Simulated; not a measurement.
# BCH3, PBEsol: a self-consistent calculation at fixed positions

Program: an electronic-structure code (development build), plane waves with its own PAW datasets. The system is an isolated atom, molecule or cluster in a periodic box.

## Input

Lengths are in Å, energies in eV and positions fractional. Keys for the starting density, mixing and convergence are left out.

```yaml
crystal:
  lattice:
    - [9.989288, 0.0, 0.0]
    - [0.0, 12.006194, 0.0]
    - [0.0, 0.0, 10.122602]
  atoms:
    - { symbol: B, position: [0.462787791, 0.459885061, 0.532405758] }
    - { symbol: C, position: [0.489920725, 0.572411848, 0.507437497] }
    - { symbol: H, position: [0.441349044, 0.36609347, 0.550475228] }
    - { symbol: H, position: [0.440010246, 0.63390653, 0.565784678] }
    - { symbol: H, position: [0.559989754, 0.595283044, 0.434215322] }
kpoints:
  mp_grid: { grid: [1, 1, 1], shift: [0.0, 0.0, 0.0] }
magnetization:
  spin_polarized: false
scf:
  occupations: { method: gaussian, width: 0.0697 }
  lower_state_search: "off"
hamiltonian:
  pseudopotentials: { kind: paw }
  xc: pbesol
basis:
  ecutwfc: 420
```

## Result

- Free energy: -443.8276 eV per cell, -88.7655 eV per atom (its zero depends on the PAW datasets)
- Energy extrapolated to zero smearing: -443.8276 eV per cell
- Valence electrons: 10
- k-points at the start of the run: 1
- Spin: not polarised

Electrons near each atom are the smooth valence density's integral over a sphere (radii in Å: B 1.15, C 1.06, H 0.66). The spheres may overlap, only waves up to 11 Å⁻¹ are summed, and the values aren't ionic charges.

| Atom | Electrons |
|---|---|
| B 1 | 3.23 |
| C 2 | 4.47 |
| H 3 | 0.79 |
| H 4 | 0.86 |
| H 5 | 0.88 |

Long-wave Fourier components of the smooth valence density, as its integral over the cell times exp(-iG·r), in electrons:

| h k l | d, Å | Re | Im |
|---|---|---|---|
| 0 1 0 | 12.006 | -8.36 | 1.60 |
| 0 0 1 | 10.123 | -9.21 | 1.02 |
| 1 0 0 | 9.989 | -9.17 | -1.21 |
| 0 1 1 | 7.739 | 7.92 | -2.29 |
| 0 1 -1 | 7.739 | 7.51 | -0.69 |
| 1 1 0 | 7.679 | 7.45 | -0.55 |
| 1 -1 0 | 7.679 | 7.91 | 2.48 |
| 1 0 1 | 7.110 | 8.81 | 0.18 |
| 1 0 -1 | 7.110 | 8.10 | 2.07 |
| 1 1 1 | 6.118 | -7.33 | 1.30 |
| 1 1 -1 | 6.118 | -6.44 | -0.27 |
| 1 -1 1 | 6.118 | -7.38 | -1.61 |
| 1 -1 -1 | 6.118 | -7.23 | -3.01 |
| 0 2 0 | 6.003 | 4.51 | -2.54 |

This state isn't known to be the ground state.
